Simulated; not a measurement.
# K2Mg2F6, PBE: a self-consistent calculation at fixed positions

Program: an electronic-structure code (development build), plane waves with its own PAW datasets. The cell is strained, with displaced atoms. It was generated, and needn't be a real material.

## Input

Lengths are in Å, energies in eV and positions fractional. Keys for the starting density, mixing and convergence are left out.

```yaml
crystal:
  lattice:
    - [7.929195, -0.028493, -0.039587]
    - [-0.014246, 4.121274, -0.022602]
    - [-0.019794, -0.022602, 4.071649]
  atoms:
    - { symbol: K, position: [0.246389, 0.499268, 0.499984] }
    - { symbol: K, position: [0.752022, 0.488629, 0.5137] }
    - { symbol: Mg, position: [0.992223, 0.989611, 0.98676] }
    - { symbol: Mg, position: [0.492908, 0.016818, 0.001504] }
    - { symbol: F, position: [0.243704, 0.00118, 0.994799] }
    - { symbol: F, position: [0.754649, 0.012939, 0.999393] }
    - { symbol: F, position: [0.998255, 0.498957, 0.985901] }
    - { symbol: F, position: [0.503904, 0.48216, 0.993141] }
    - { symbol: F, position: [0.9995, 0.985897, 0.496237] }
    - { symbol: F, position: [0.502636, 0.005353, 0.504077] }
kpoints:
  mp_grid: { grid: [3, 5, 5], shift: [0.5, 0.5, 0.0] }
magnetization:
  spin_polarized: false
scf:
  occupations: { method: fermi_dirac }
  lower_state_search: "off"
hamiltonian:
  pseudopotentials: { kind: paw }
  xc: pbe
basis:
  ecutwfc: 420
```

## Result

- Free energy: -11789.2920 eV per cell, -1178.9292 eV per atom (its zero depends on the PAW datasets)
- Energy extrapolated to zero smearing: -11789.2920 eV per cell
- Valence electrons: 80
- k-points at the start of the run: 38
- Spin: not polarised

Electrons near each atom are the smooth valence density's integral over a sphere (radii in Å: K 1.40, Mg 1.40, F 0.96). The spheres may overlap, only waves up to 11 Å⁻¹ are summed, and the values aren't ionic charges.

| Atom | Electrons |
|---|---|
| K 1 | 7.84 |
| K 2 | 7.85 |
| Mg 3 | 9.83 |
| Mg 4 | 9.67 |
| F 5 | 6.75 |
| F 6 | 6.76 |
| F 7 | 6.74 |
| F 8 | 6.74 |
| F 9 | 6.74 |
| F 10 | 6.74 |

Long-wave Fourier components of the smooth valence density, as its integral over the cell times exp(-iG·r), in electrons:

| h k l | d, Å | Re | Im |
|---|---|---|---|
| 1 0 0 | 7.929 | 0.77 | 0.43 |
| 0 1 0 | 4.121 | 15.6 | -1.77 |
| 0 0 1 | 4.071 | 15.6 | 2.20 |
| 2 0 0 | 3.964 | 15.6 | 0.88 |
| 1 -1 0 | 3.667 | -0.62 | -2.75 |
| 1 1 0 | 3.646 | 0.99 | 2.61 |
| 1 0 -1 | 3.636 | 0.55 | -0.54 |
| 1 0 1 | 3.607 | -0.20 | 0.85 |
| 0 1 -1 | 2.913 | 12.8 | -0.95 |
| 0 1 1 | 2.880 | 12.8 | -1.76 |
| 2 -1 0 | 2.867 | 12.6 | 1.08 |
| 2 0 -1 | 2.854 | 12.6 | 0.66 |
| 2 1 0 | 2.847 | 12.6 | 1.50 |
| 2 0 1 | 2.826 | 12.5 | 1.91 |

This state isn't known to be the ground state.
